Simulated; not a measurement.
# Br2N2Hf2, PBEsol: a self-consistent calculation at fixed positions

Program: an electronic-structure code (development build), plane waves with its own PAW datasets. The cell matches entry 1532008 of the Crystallography Open Database, at 0.981 times its volume per atom.

## Input

Lengths are in Å, energies in eV and positions fractional. Keys for the starting density, mixing and convergence are left out.

```yaml
crystal:
  lattice:
    - [4.089776, 0.0, 0.0]
    - [0.0, 3.537783, 0.0]
    - [0.0, 0.0, 8.587884]
  atoms:
    - { symbol: Br, position: [0.25, 0.25, 0.3393] }
    - { symbol: Br, position: [0.75, 0.75, 0.6607] }
    - { symbol: "N", position: [0.25, 0.25, 0.959] }
    - { symbol: "N", position: [0.75, 0.75, 0.041] }
    - { symbol: Hf, position: [0.25, 0.75, 0.1] }
    - { symbol: Hf, position: [0.75, 0.25, 0.9] }
kpoints:
  mp_grid: { grid: [5, 5, 2], shift: [0.5, 0.0, 0.0] }
magnetization:
  spin_polarized: false
scf:
  occupations: { method: fermi_dirac }
  lower_state_search: "off"
hamiltonian:
  pseudopotentials: { kind: paw }
  xc: pbesol
basis:
  ecutwfc: 420
```

## Result

- Free energy: -37436.2269 eV per cell, -6239.3711 eV per atom (its zero depends on the PAW datasets)
- Energy extrapolated to zero smearing: -37436.2269 eV per cell
- Valence electrons: 76
- k-points at the start of the run: 18
- Spin: not polarised

Electrons near each atom are the smooth valence density's integral over a sphere (radii in Å: Br 1.40, N 1.02, Hf 1.40). The spheres may overlap, only waves up to 11 Å⁻¹ are summed, and the values aren't ionic charges.

| Atom | Electrons |
|---|---|
| Br 1 | 6.13 |
| Br 2 | 6.13 |
| N 3 | 5.06 |
| N 4 | 5.06 |
| Hf 5 | 24.33 |
| Hf 6 | 24.33 |

Long-wave Fourier components of the smooth valence density, as its integral over the cell times exp(-iG·r), in electrons:

| h k l | d, Å | Re | Im |
|---|---|---|---|
| 0 0 1 | 8.588 | 42.1 | 0.00 |
| 0 0 2 | 4.294 | 16.4 | 0.00 |
| 1 0 1 | 3.692 | -27.4 | 0.00 |
| 1 0 -1 | 3.692 | 27.4 | 0.00 |
| 0 1 1 | 3.271 | 17.7 | 0.00 |
| 0 1 -1 | 3.271 | -17.7 | 0.00 |
| 1 0 2 | 2.962 | -24.4 | 0.00 |
| 1 0 -2 | 2.962 | 24.4 | 0.00 |
| 0 0 3 | 2.863 | -0.24 | 0.00 |
| 0 1 2 | 2.730 | 38.3 | 0.00 |
| 0 1 -2 | 2.730 | -38.3 | 0.00 |
| 1 1 0 | 2.676 | 21.2 | 0.00 |
| 1 -1 0 | 2.676 | -21.2 | 0.00 |
| 1 1 1 | 2.554 | 21.3 | 0.00 |

This state isn't known to be the ground state.
